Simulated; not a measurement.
# AuOK3, PBE: a self-consistent calculation at fixed positions

Program: an electronic-structure code (development build), plane waves with its own PAW datasets. The cell matches entry 1510209 of the Crystallography Open Database, at 1.040 times its volume per atom.

## Input

Lengths are in Å, energies in eV and positions fractional. Keys for the starting density, mixing and convergence are left out.

```yaml
crystal:
  lattice:
    - [5.308281, 0.0, 0.0]
    - [0.0, 5.308281, 0.0]
    - [0.0, 0.0, 5.308281]
  atoms:
    - { symbol: Au, position: [0.0, 0.0, 0.0] }
    - { symbol: O, position: [0.5, 0.5, 0.5] }
    - { symbol: K, position: [0.5, 0.5, 0.0] }
    - { symbol: K, position: [0.0, 0.5, 0.5] }
    - { symbol: K, position: [0.5, 0.0, 0.5] }
kpoints:
  mp_grid: { grid: [4, 4, 4], shift: [0.0, 0.0, 0.0] }
magnetization:
  spin_polarized: false
scf:
  occupations: { method: fermi_dirac, width: 0.0556 }
  lower_state_search: "off"
hamiltonian:
  pseudopotentials: { kind: paw }
  xc: pbe
basis:
  ecutwfc: 420
```

## Result

- Free energy: -18331.3964 eV per cell, -3666.2793 eV per atom (its zero depends on the PAW datasets)
- Energy extrapolated to zero smearing: -18331.3958 eV per cell
- Valence electrons: 52
- k-points at the start of the run: 10
- Spin: not polarised

Electrons near each atom are the smooth valence density's integral over a sphere (radii in Å: Au 1.40, O 0.95, K 1.40). The spheres may overlap, only waves up to 11 Å⁻¹ are summed, and the values aren't ionic charges.

| Atom | Electrons |
|---|---|
| Au 1 | 17.75 |
| O 2 | 5.52 |
| K 3 | 7.87 |
| K 4 | 7.87 |
| K 5 | 7.87 |

Long-wave Fourier components of the smooth valence density, as its integral over the cell times exp(-iG·r), in electrons:

| h k l | d, Å | Re | Im |
|---|---|---|---|
| 0 0 1 | 5.308 | 3.16 | 0.00 |
| 0 1 0 | 5.308 | 3.16 | 0.00 |
| 1 0 0 | 5.308 | 3.16 | 0.00 |
| 0 1 1 | 3.753 | 13.3 | 0.00 |
| 0 1 -1 | 3.753 | 13.3 | 0.00 |
| 1 0 1 | 3.753 | 13.3 | 0.00 |
| 1 0 -1 | 3.753 | 13.3 | 0.00 |
| 1 1 0 | 3.753 | 13.3 | 0.00 |
| 1 -1 0 | 3.753 | 13.3 | 0.00 |
| 1 1 1 | 3.065 | 22.9 | 0.00 |
| 1 1 -1 | 3.065 | 22.9 | 0.00 |
| 1 -1 1 | 3.065 | 22.9 | 0.00 |
| 1 -1 -1 | 3.065 | 22.9 | 0.00 |
| 0 0 2 | 2.654 | 28.0 | 0.00 |

This state isn't known to be the ground state.
